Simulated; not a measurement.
# Na6Br2S8, a composed functional: a self-consistent calculation at fixed positions

Program: an electronic-structure code (development build), plane waves with its own PAW datasets. The cell is a known structure type with other elements put in, at an estimated volume. It was generated, and needn't be a real material.

## Input

Lengths are in Å, energies in eV and positions fractional. Keys for the starting density, mixing and convergence are left out.

```yaml
crystal:
  lattice:
    - [7.074894, 0.0, 0.0]
    - [0.0, 7.074894, 0.0]
    - [0.0, 0.0, 7.201472]
  atoms:
    - { symbol: Na, position: [0.0, 0.5, 0.4281] }
    - { symbol: Na, position: [0.5, 0.0, 0.5719] }
    - { symbol: Na, position: [0.5, 0.0, 0.0719] }
    - { symbol: Na, position: [0.0, 0.5, 0.9281] }
    - { symbol: Na, position: [0.0, 0.0, 0.0] }
    - { symbol: Na, position: [0.5, 0.5, 0.5] }
    - { symbol: Br, position: [0.0, 0.0, 0.5] }
    - { symbol: Br, position: [0.5, 0.5, 0.0] }
    - { symbol: S, position: [0.31409, 0.34547, 0.16605] }
    - { symbol: S, position: [0.34547, 0.68591, 0.83395] }
    - { symbol: S, position: [0.68591, 0.65453, 0.16605] }
    - { symbol: S, position: [0.65453, 0.31409, 0.83395] }
    - { symbol: S, position: [0.81409, 0.15453, 0.33395] }
    - { symbol: S, position: [0.84547, 0.81409, 0.66605] }
    - { symbol: S, position: [0.18591, 0.84547, 0.33395] }
    - { symbol: S, position: [0.15453, 0.18591, 0.66605] }
kpoints:
  mp_grid: { grid: [3, 3, 3], shift: [0.5, 0.5, 0.0] }
magnetization:
  spin_polarized: false
scf:
  occupations: { method: fermi_dirac }
  lower_state_search: "off"
hamiltonian:
  pseudopotentials: { kind: paw }
  xc: { exchange: r2scan, correlation: pbesol }
basis:
  ecutwfc: 500
```

## Result

- Free energy: -21808.0637 eV per cell, -1363.0040 eV per atom (its zero depends on the PAW datasets)
- Energy extrapolated to zero smearing: -21808.0605 eV per cell
- Valence electrons: 116
- k-points at the start of the run: 6
- Spin: not polarised

Electrons near each atom are the smooth valence density's integral over a sphere (radii in Å: Na 1.40, Br 1.40, S 1.32). The spheres may overlap, only waves up to 11 Å⁻¹ are summed, and the values aren't ionic charges.

| Atom | Electrons |
|---|---|
| Na 1 | 8.21 |
| Na 2 | 8.21 |
| Na 3 | 8.21 |
| Na 4 | 8.21 |
| Na 5 | 8.18 |
| Na 6 | 8.18 |
| Br 7 | 7.01 |
| Br 8 | 7.01 |
| S 9 | 5.52 |
| S 10 | 5.52 |
| S 11 | 5.52 |
| S 12 | 5.52 |
| S 13 | 5.52 |
| S 14 | 5.52 |
| S 15 | 5.52 |
| S 16 | 5.52 |

Long-wave Fourier components of the smooth valence density, as its integral over the cell times exp(-iG·r), in electrons:

| h k l | d, Å | Re | Im |
|---|---|---|---|
| 0 1 1 | 5.047 | -2.83 | 0.00 |
| 0 1 -1 | 5.047 | -2.83 | 0.00 |
| 1 0 1 | 5.047 | -2.83 | 0.00 |
| 1 0 -1 | 5.047 | -2.83 | 0.00 |
| 1 1 0 | 5.003 | 1.99 | 0.00 |
| 1 -1 0 | 5.003 | 1.99 | 0.00 |
| 0 0 2 | 3.601 | 24.7 | 0.00 |
| 0 2 0 | 3.537 | 34.6 | 0.00 |
| 2 0 0 | 3.537 | 34.6 | 0.00 |
| 0 1 2 | 3.209 | 0.00 | -19.7 |
| 0 1 -2 | 3.209 | 0.00 | 19.7 |
| 1 0 2 | 3.209 | 0.00 | 19.7 |
| 1 0 -2 | 3.209 | 0.00 | -19.7 |
| 0 2 1 | 3.175 | 0.00 | -3.37 |

This state isn't known to be the ground state.
